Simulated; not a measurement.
# Pd3Lu, a composed functional: a self-consistent calculation at fixed positions

Program: an electronic-structure code (development build), plane waves with its own PAW datasets. The cell is a known structure type with other elements put in, at an estimated volume. It was generated, and needn't be a real material.

## Input

Lengths are in Å, energies in eV and positions fractional. Keys for the starting density, mixing and convergence are left out.

```yaml
crystal:
  lattice:
    - [4.093614, 0.0, 0.0]
    - [0.0, 4.093614, 0.0]
    - [0.0, 0.0, 4.093614]
  atoms:
    - { symbol: Pd, position: [0.0, 0.5, 0.5] }
    - { symbol: Pd, position: [0.5, 0.0, 0.5] }
    - { symbol: Pd, position: [0.5, 0.5, 0.0] }
    - { symbol: Lu, position: [0.0, 0.0, 0.0] }
kpoints:
  mp_grid: { grid: [5, 5, 5], shift: [0.5, 0.5, 0.5] }
magnetization:
  spin_polarized: false
scf:
  occupations: { method: fermi_dirac }
  lower_state_search: "off"
hamiltonian:
  pseudopotentials: { kind: paw }
  xc: { exchange: b88, correlation: lyp }
basis:
  ecutwfc: 420
```

## Result

- Free energy: -35722.2549 eV per cell, -8930.5637 eV per atom (its zero depends on the PAW datasets)
- Energy extrapolated to zero smearing: -35722.2194 eV per cell
- Valence electrons: 79
- k-points at the start of the run: 10
- Spin: not polarised

Electrons near each atom are the smooth valence density's integral over a sphere (radii in Å: Pd 1.40, Lu 1.40). The spheres may overlap, only waves up to 11 Å⁻¹ are summed, and the values aren't ionic charges.

| Atom | Electrons |
|---|---|
| Pd 1 | 17.37 |
| Pd 2 | 17.37 |
| Pd 3 | 17.37 |
| Lu 4 | 23.03 |

Long-wave Fourier components of the smooth valence density, as its integral over the cell times exp(-iG·r), in electrons:

| h k l | d, Å | Re | Im |
|---|---|---|---|
| 0 0 1 | 4.094 | 5.78 | 0.00 |
| 0 1 0 | 4.094 | 5.78 | 0.00 |
| 1 0 0 | 4.094 | 5.78 | 0.00 |
| 0 1 1 | 2.895 | 5.48 | 0.00 |
| 0 1 -1 | 2.895 | 5.48 | 0.00 |
| 1 0 1 | 2.895 | 5.48 | 0.00 |
| 1 0 -1 | 2.895 | 5.48 | 0.00 |
| 1 1 0 | 2.895 | 5.48 | 0.00 |
| 1 -1 0 | 2.895 | 5.48 | 0.00 |
| 1 1 1 | 2.363 | 42.3 | 0.00 |
| 1 1 -1 | 2.363 | 42.3 | 0.00 |
| 1 -1 1 | 2.363 | 42.3 | 0.00 |
| 1 -1 -1 | 2.363 | 42.3 | 0.00 |
| 0 0 2 | 2.047 | 35.8 | 0.00 |

This state isn't known to be the ground state.
